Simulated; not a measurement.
# AgZr, r2SCAN: a self-consistent calculation at fixed positions

Program: an electronic-structure code (development build), plane waves with its own PAW datasets. The cell is a known structure type with other elements put in, then strained and with its atoms displaced. It was generated, and needn't be a real material.

## Input

Lengths are in Å, energies in eV and positions fractional. Keys for the starting density, mixing and convergence are left out.

```yaml
crystal:
  lattice:
    - [3.355535, 0.016829, -0.008417]
    - [0.016829, 3.348586, 0.000273]
    - [-0.008417, 0.000273, 3.365631]
  atoms:
    - { symbol: Ag, position: [0.957521, 0.960989, 0.027379] }
    - { symbol: Zr, position: [0.50219, 0.451372, 0.510634] }
kpoints:
  mp_grid: { grid: [5, 5, 5], shift: [0.0, 0.0, 0.5] }
magnetization:
  spin_polarized: false
scf:
  occupations: { method: fermi_dirac, width: 0.0606 }
  lower_state_search: "off"
hamiltonian:
  pseudopotentials: { kind: paw }
  xc: r2scan
basis:
  ecutwfc: 500
```

## Result

- Free energy: -11798.7442 eV per cell, -5899.3721 eV per atom (its zero depends on the PAW datasets)
- Energy extrapolated to zero smearing: -11798.7240 eV per cell
- Valence electrons: 31
- k-points at the start of the run: 63
- Spin: not polarised

Electrons near each atom are the smooth valence density's integral over a sphere (radii in Å: Ag 1.40, Zr 1.40). The spheres may overlap, only waves up to 11 Å⁻¹ are summed, and the values aren't ionic charges.

| Atom | Electrons |
|---|---|
| Ag 1 | 18.37 |
| Zr 2 | 10.01 |

Long-wave Fourier components of the smooth valence density, as its integral over the cell times exp(-iG·r), in electrons:

| h k l | d, Å | Re | Im |
|---|---|---|---|
| 0 0 1 | 3.366 | 6.79 | -1.90 |
| 1 0 0 | 3.355 | 6.52 | 3.71 |
| 0 1 0 | 3.349 | 6.89 | 1.31 |
| 1 0 -1 | 2.382 | 13.5 | 4.59 |
| 1 1 0 | 2.382 | 13.0 | 6.26 |
| 0 1 1 | 2.374 | 14.3 | 1.75 |
| 0 1 -1 | 2.373 | 13.3 | 5.68 |
| 1 0 1 | 2.370 | 14.4 | 0.63 |
| 1 -1 0 | 2.358 | 14.2 | -1.10 |
| 1 1 -1 | 1.948 | 3.34 | 3.96 |
| 1 1 1 | 1.941 | 4.54 | 1.97 |
| 1 -1 -1 | 1.935 | 4.84 | 2.26 |
| 1 -1 1 | 1.928 | 5.01 | -0.06 |
| 0 0 2 | 1.683 | 8.07 | -2.42 |

This state isn't known to be the ground state.
